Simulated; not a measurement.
# Pd3Gd3Mg3, PBE +U: a self-consistent calculation at fixed positions

Program: an electronic-structure code (development build), plane waves with its own PAW datasets. The cell matches entry 1537261 of the Crystallography Open Database, at 0.972 times its volume per atom.

## Input

Lengths are in Å, energies in eV and positions fractional. Keys for the starting density, mixing and convergence are left out.

```yaml
crystal:
  lattice:
    - [7.42917588, 0.0, 0.0]
    - [-3.71458794, 6.43385846, 0.0]
    - [0.0, 0.0, 4.00230633]
  atoms:
    - { symbol: Pd, position: [0.3333, 0.6667, 0.5] }
    - { symbol: Pd, position: [0.6667, 0.3333, 0.5] }
    - { symbol: Gd, position: [0.41365, 0.0, 0.0] }
    - { symbol: Gd, position: [0.58635, 0.58635, 0.0] }
    - { symbol: Gd, position: [0.0, 0.41365, 0.0] }
    - { symbol: Pd, position: [0.0, 0.0, 0.0] }
    - { symbol: Mg, position: [0.7574, 0.0, 0.5] }
    - { symbol: Mg, position: [0.2426, 0.2426, 0.5] }
    - { symbol: Mg, position: [0.0, 0.7574, 0.5] }
kpoints:
  mp_grid: { grid: [3, 3, 5], shift: [0.0, 0.0, 0.0] }
magnetization:
  spin_polarized: true
scf:
  occupations: { method: fermi_dirac }
hamiltonian:
  pseudopotentials: { kind: paw }
  xc: pbe
  hubbard:
    projectors: all-electron-ortho-atomic
    sites:
      - { species: Gd, l: f, u_eff: 6.32 }
      - { species: Pd, l: d, u_eff: 2.04 }
basis:
  ecutwfc: 420
```

## Result

- Free energy: -54690.5162 eV per cell, -6076.7240 eV per atom (its zero depends on the PAW datasets)
- Energy extrapolated to zero smearing: -54690.4046 eV per cell
- Valence electrons: 138
- k-points at the start of the run: 12
- Spin: collinear
- Total spin moment of the cell: about 23.2 μB

Electrons near each atom are the smooth valence density's integral over a sphere (radii in Å: Pd 1.40, Gd 1.40, Mg 1.40). The spheres may overlap, only waves up to 11 Å⁻¹ are summed, and the values aren't ionic charges. The spin moments are the program's own, from other spheres that don't overlap.

| Atom | Electrons | Spin moment, μB |
|---|---|---|
| Pd 1 | 17.41 | 0.01 |
| Pd 2 | 17.41 | 0.01 |
| Gd 3 | 15.70 | 7.21 |
| Gd 4 | 15.70 | 7.21 |
| Gd 5 | 15.70 | 7.21 |
| Pd 6 | 17.45 | 0.04 |
| Mg 7 | 9.11 | 0.04 |
| Mg 8 | 9.11 | 0.04 |
| Mg 9 | 9.11 | 0.04 |

Long-wave Fourier components of the smooth valence density, as its integral over the cell times exp(-iG·r), in electrons:

| h k l | d, Å | Re | Im |
|---|---|---|---|
| 0 1 0 | 6.434 | -1.17 | 0.00 |
| 1 0 0 | 6.434 | -1.17 | 0.00 |
| 1 -1 0 | 6.434 | -1.19 | 0.00 |
| 0 0 1 | 4.002 | 0.22 | 0.00 |
| 1 1 0 | 3.715 | 18.3 | -8.50 |
| 1 -2 0 | 3.715 | 18.3 | -8.50 |
| 2 -1 0 | 3.715 | 18.3 | 8.50 |
| 0 1 1 | 3.398 | 9.29 | 0.00 |
| 0 1 -1 | 3.398 | 9.29 | 0.00 |
| 1 0 1 | 3.398 | 9.29 | 0.00 |
| 1 0 -1 | 3.398 | 9.29 | 0.00 |
| 1 -1 1 | 3.398 | 9.30 | 0.00 |
| 1 -1 -1 | 3.398 | 9.30 | 0.00 |
| 0 2 0 | 3.217 | 13.9 | 0.00 |

This state isn't known to be the ground state.
